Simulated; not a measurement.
# NiSnF6, r2SCAN +U: a self-consistent calculation at fixed positions

Program: an electronic-structure code (development build), plane waves with its own PAW datasets. The cell matches entry 1537436 of the Crystallography Open Database, at 0.980 times its volume per atom.

## Input

Lengths are in Å, energies in eV and positions fractional. Keys for the starting density, mixing and convergence are left out.

```yaml
crystal:
  lattice:
    - [2.55838796, 1.47708171, 4.55630423]
    - [-2.55838796, 1.47708171, 4.55630423]
    - [0.0, -2.95417336, 4.55630423]
  atoms:
    - { symbol: Ni, position: [0.5, 0.5, 0.5] }
    - { symbol: Sn, position: [0.0, 0.0, 0.0] }
    - { symbol: F, position: [0.421, 0.809, 0.019] }
    - { symbol: F, position: [0.019, 0.421, 0.809] }
    - { symbol: F, position: [0.809, 0.019, 0.421] }
    - { symbol: F, position: [0.579, 0.191, 0.981] }
    - { symbol: F, position: [0.981, 0.579, 0.191] }
    - { symbol: F, position: [0.191, 0.981, 0.579] }
kpoints:
  mp_grid: { grid: [4, 4, 4], shift: [0.5, 0.5, 0.5] }
magnetization:
  spin_polarized: true
scf:
  occupations: { method: fermi_dirac }
hamiltonian:
  pseudopotentials: { kind: paw }
  xc: r2scan
  hubbard:
    projectors: all-electron-ortho-atomic
    sites: [{ species: Ni, l: d, u: 7.61, j: 0.71 }]
basis:
  ecutwfc: 500
```

## Result

- Free energy: -16743.0843 eV per cell, -2092.8855 eV per atom (its zero depends on the PAW datasets)
- Energy extrapolated to zero smearing: -16743.0843 eV per cell
- Valence electrons: 74
- k-points at the start of the run: 12
- Spin: collinear
- Total spin moment of the cell: about 2.0 μB

Electrons near each atom are the smooth valence density's integral over a sphere (radii in Å: Ni 1.38, Sn 1.40, F 0.96). The spheres may overlap, only waves up to 11 Å⁻¹ are summed, and the values aren't ionic charges. The spin moments are the program's own, from other spheres that don't overlap.

| Atom | Electrons | Spin moment, μB |
|---|---|---|
| Ni 1 | 16.35 | 1.89 |
| Sn 2 | 13.05 | 0.00 |
| F 3 | 6.75 | 0.01 |
| F 4 | 6.75 | 0.01 |
| F 5 | 6.75 | 0.01 |
| F 6 | 6.75 | 0.01 |
| F 7 | 6.75 | 0.01 |
| F 8 | 6.75 | 0.01 |

Eigenvalues of the Hubbard occupation matrices (spin up; spin down):

- Ni 1 3d: 1.00 1.00 1.00 1.00 1.00; 0.03 0.03 1.00 1.00 1.00

Long-wave Fourier components of the smooth valence density, as its integral over the cell times exp(-iG·r), in electrons:

| h k l | d, Å | Re | Im |
|---|---|---|---|
| 1 1 1 | 4.556 | -4.67 | 0.00 |
| 0 0 1 | 4.215 | 1.00 | 0.00 |
| 0 1 0 | 4.215 | 1.00 | 0.00 |
| 1 0 0 | 4.215 | 1.00 | 0.00 |
| 0 1 1 | 3.718 | 19.5 | 0.00 |
| 1 0 1 | 3.718 | 19.5 | 0.00 |
| 1 1 0 | 3.718 | 19.5 | 0.00 |
| 1 1 2 | 2.706 | 23.5 | 0.00 |
| 1 2 1 | 2.706 | 23.5 | 0.00 |
| 2 1 1 | 2.706 | 23.5 | 0.00 |
| 0 1 -1 | 2.558 | 6.06 | 0.00 |
| 1 0 -1 | 2.558 | 6.06 | 0.00 |
| 1 -1 0 | 2.558 | 6.06 | 0.00 |
| 1 2 2 | 2.327 | -9.77 | 0.00 |

This state isn't known to be the ground state.
